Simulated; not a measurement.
# Co2Ag6, PBE: a self-consistent calculation at fixed positions

Program: an electronic-structure code (development build), plane waves with its own PAW datasets. The cell is a known structure type with other elements put in, then strained and with its atoms displaced. It was generated, and needn't be a real material.

## Input

Lengths are in Å, energies in eV and positions fractional. Keys for the starting density, mixing and convergence are left out.

```yaml
crystal:
  lattice:
    - [0.113717, -3.12398, 4.670904]
    - [2.472922, -1.91276, -4.664203]
    - [3.776488, 1.913916, 4.816004]
  atoms:
    - { symbol: Co, position: [0.989663, 0.994008, 0.012168], spin: 3, spin_axis: [0.58894, 0.29847, 0.75105] }
    - { symbol: Co, position: [0.495157, 0.476812, 0.503223], spin: -3, spin_axis: [0.58894, 0.29847, 0.75105] }
    - { symbol: Ag, position: [0.393234, 0.908422, 0.74843] }
    - { symbol: Ag, position: [0.089314, 0.258308, 0.764554] }
    - { symbol: Ag, position: [0.752411, 0.589399, 0.751128] }
    - { symbol: Ag, position: [0.57559, 0.099526, 0.258473] }
    - { symbol: Ag, position: [0.928163, 0.732373, 0.242963] }
    - { symbol: Ag, position: [0.252357, 0.423927, 0.244951] }
kpoints:
  mp_grid: { grid: [4, 4, 4], shift: [0.0, 0.0, 0.0] }
magnetization:
  noncollinear: true
  spin_orbit: false
scf:
  occupations: { method: fermi_dirac }
hamiltonian:
  pseudopotentials: { kind: paw }
  xc: pbe
basis:
  ecutwfc: 420
```

## Result

- Free energy: -55786.7895 eV per cell, -6973.3487 eV per atom (its zero depends on the PAW datasets)
- Energy extrapolated to zero smearing: -55786.6610 eV per cell
- Valence electrons: 148
- k-points at the start of the run: 36
- Spin: spinor wavefunctions
- Total spin moment of the cell: about (-2.1, -1.1, -2.7) μB

Electrons near each atom are the smooth valence density's integral over a sphere (radii in Å: Co 1.39, Ag 1.40). The spheres may overlap, only waves up to 11 Å⁻¹ are summed, and the values aren't ionic charges. The spin moments are the program's own, under a smooth weight round each atom that overlaps its neighbours', so an atom can show some of a neighbour's spin and they needn't add up to the total.

| Atom | Electrons | Spin moment (x, y, z), μB |
|---|---|---|
| Co 1 | 17.29 | -0.96, -0.49, -1.22 |
| Co 2 | 17.47 | -0.95, -0.48, -1.21 |
| Ag 3 | 18.15 | -0.05, -0.02, -0.06 |
| Ag 4 | 18.14 | -0.04, -0.02, -0.06 |
| Ag 5 | 18.13 | -0.04, -0.02, -0.06 |
| Ag 6 | 18.33 | -0.08, -0.04, -0.10 |
| Ag 7 | 18.07 | -0.03, -0.02, -0.04 |
| Ag 8 | 18.08 | -0.03, -0.01, -0.03 |

Long-wave Fourier components of the smooth valence density, as its integral over the cell times exp(-iG·r), in electrons:

| h k l | d, Å | Re | Im |
|---|---|---|---|
| 0 0 1 | 5.389 | 1.79 | -0.88 |
| 1 -1 1 | 4.701 | 0.28 | 5.38 |
| 0 1 0 | 4.654 | -3.79 | -1.17 |
| 1 0 0 | 4.648 | 1.17 | -3.62 |
| 1 0 1 | 4.235 | 32.2 | 0.06 |
| 0 1 -1 | 4.217 | 29.1 | 1.55 |
| 1 -1 0 | 4.078 | 25.9 | -5.58 |
| 1 -1 2 | 3.175 | 25.7 | -0.34 |
| 0 1 1 | 3.087 | 22.3 | 2.37 |
| 1 0 -1 | 3.076 | 26.8 | 0.51 |
| 1 1 0 | 2.831 | -10.5 | 3.73 |
| 2 -1 1 | 2.808 | -12.9 | -1.86 |
| 1 -2 1 | 2.806 | -11.5 | -5.81 |
| 1 0 2 | 2.731 | -0.84 | 1.99 |

This state isn't known to be the ground state.
